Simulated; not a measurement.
# Pd3Ag3Y3, HSE06: a self-consistent calculation at fixed positions

Program: an electronic-structure code (development build), plane waves with its own PAW datasets. The cell is a known structure type with other elements put in, then strained and with its atoms displaced. It was generated, and needn't be a real material.

## Input

Lengths are in Å, energies in eV and positions fractional. Keys for the starting density, mixing and convergence are left out.

```yaml
crystal:
  lattice:
    - [7.470344, -0.075302, 0.144923]
    - [-3.800386, 6.569039, -0.148825]
    - [0.070021, -0.042604, 3.664032]
  atoms:
    - { symbol: Pd, position: [0.978154, 0.992225, 0.497084] }
    - { symbol: Pd, position: [0.343881, 0.671729, 0.982158] }
    - { symbol: Pd, position: [0.682845, 0.343977, 0.989349] }
    - { symbol: Ag, position: [0.236123, 0.981515, 0.052658] }
    - { symbol: Ag, position: [0.718696, 0.750765, 0.02624] }
    - { symbol: Ag, position: [0.011246, 0.239711, 0.048234] }
    - { symbol: "Y", position: [0.593047, 0.039135, 0.477049] }
    - { symbol: "Y", position: [0.392414, 0.408726, 0.506054] }
    - { symbol: "Y", position: [0.011742, 0.595869, 0.447629] }
kpoints:
  mp_grid: { grid: [2, 2, 3], shift: [0, 0, 0] }
magnetization:
  spin_polarized: false
scf:
  occupations: { method: fermi_dirac }
hamiltonian:
  pseudopotentials: { kind: paw }
  xc: hse06
basis:
  ecutwfc: 420
```

## Result

The hybrid ran on the mesh above. Its free energy and density were then corrected to a 3×3×5 mesh, by adding the change that a PBE run showed between the two meshes.

- Free energy: -55265.2888 eV per cell, -6140.5876 eV per atom (its zero depends on the PAW datasets)
- Valence electrons: 144
- k-points at the start of the run: 8
- Spin: not polarised

Electrons near each atom are the smooth valence density's integral over a sphere (radii in Å: Pd 1.40, Ag 1.40, Y 1.40). The spheres may overlap, only waves up to 11 Å⁻¹ are summed, and the values aren't ionic charges.

| Atom | Electrons |
|---|---|
| Pd 1 | 17.59 |
| Pd 2 | 17.53 |
| Pd 3 | 17.49 |
| Ag 4 | 18.26 |
| Ag 5 | 18.27 |
| Ag 6 | 18.31 |
| Y 7 | 8.87 |
| Y 8 | 8.83 |
| Y 9 | 8.86 |

Long-wave Fourier components of the smooth valence density, as its integral over the cell times exp(-iG·r), in electrons:

| h k l | d, Å | Re | Im |
|---|---|---|---|
| 1 -1 0 | 6.536 | 11.3 | 4.71 |
| 0 1 0 | 6.529 | 11.6 | 1.68 |
| 1 0 0 | 6.427 | 10.2 | 0.73 |
| 1 -2 0 | 3.792 | 18.0 | -15.5 |
| 2 -1 0 | 3.733 | 16.5 | 14.0 |
| 1 1 0 | 3.729 | 21.4 | -17.6 |
| 0 0 1 | 3.661 | 36.0 | -11.9 |
| 2 -2 0 | 3.268 | -1.23 | 15.3 |
| 0 2 0 | 3.265 | -3.46 | 1.05 |
| 1 -1 1 | 3.257 | -7.37 | 0.85 |
| 0 1 -1 | 3.225 | -7.13 | 8.67 |
| 2 0 0 | 3.214 | -4.23 | -4.29 |
| 1 0 1 | 3.211 | -10.8 | -6.91 |
| 0 1 1 | 3.163 | -8.74 | -2.08 |

This state isn't known to be the ground state.
